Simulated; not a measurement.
# As2ZnTe4, PBE: a self-consistent calculation at fixed positions

Program: an electronic-structure code (development build), plane waves with its own PAW datasets. The cell is a known structure type with other elements put in, then strained and with its atoms displaced. It was generated, and needn't be a real material.

## Input

Lengths are in Å, energies in eV and positions fractional. Keys for the starting density, mixing and convergence are left out.

```yaml
crystal:
  lattice:
    - [0.068095, 6.00921, 0.003137]
    - [6.091083, 0.068095, -0.023821]
    - [3.103849, 3.035458, -6.133683]
  atoms:
    - { symbol: As, position: [0.496737, 0.495807, 0.004728] }
    - { symbol: Zn, position: [0.00682, 0.996332, 0.998896] }
    - { symbol: As, position: [0.747229, 0.251386, 0.497475] }
    - { symbol: Te, position: [0.374617, 0.376315, 0.745121] }
    - { symbol: Te, position: [0.621527, 0.116535, 0.257564] }
    - { symbol: Te, position: [0.884486, 0.886695, 0.743366] }
    - { symbol: Te, position: [0.133481, 0.624488, 0.24709] }
kpoints:
  mp_grid: { grid: [4, 4, 3], shift: [0.0, 0.5, 0.0] }
magnetization:
  spin_polarized: false
scf:
  occupations: { method: fermi_dirac }
  lower_state_search: "off"
hamiltonian:
  pseudopotentials: { kind: paw }
  xc: pbe
basis:
  ecutwfc: 420
```

## Result

- Free energy: -40949.9327 eV per cell, -5849.9904 eV per atom (its zero depends on the PAW datasets)
- Energy extrapolated to zero smearing: -40949.9131 eV per cell
- Valence electrons: 106
- k-points at the start of the run: 24
- Spin: not polarised

Electrons near each atom are the smooth valence density's integral over a sphere (radii in Å: As 1.40, Zn 1.40, Te 1.40). The spheres may overlap, only waves up to 11 Å⁻¹ are summed, and the values aren't ionic charges.

| Atom | Electrons |
|---|---|
| As 1 | 13.98 |
| Zn 2 | 11.27 |
| As 3 | 14.03 |
| Te 4 | 14.16 |
| Te 5 | 14.16 |
| Te 6 | 14.15 |
| Te 7 | 14.19 |

Long-wave Fourier components of the smooth valence density, as its integral over the cell times exp(-iG·r), in electrons:

| h k l | d, Å | Re | Im |
|---|---|---|---|
| 0 0 1 | 6.123 | 9.37 | -0.51 |
| 0 1 1 | 5.470 | -2.14 | 13.9 |
| 0 1 0 | 5.436 | -1.46 | -13.1 |
| 1 0 0 | 5.396 | -2.79 | 10.8 |
| 1 0 1 | 5.391 | -1.60 | -12.5 |
| 1 1 1 | 4.326 | 9.76 | 0.53 |
| 1 -1 0 | 4.230 | 9.68 | 0.32 |
| 1 1 2 | 3.541 | 30.8 | -42.4 |
| 1 1 0 | 3.525 | 32.2 | 42.9 |
| 1 -1 -1 | 3.490 | 29.7 | -42.6 |
| 1 -1 1 | 3.470 | 31.0 | 41.6 |
| 0 1 2 | 3.403 | -1.23 | -9.04 |
| 0 1 -1 | 3.378 | -2.95 | 10.4 |
| 1 0 -1 | 3.378 | -1.29 | -13.1 |

This state isn't known to be the ground state.
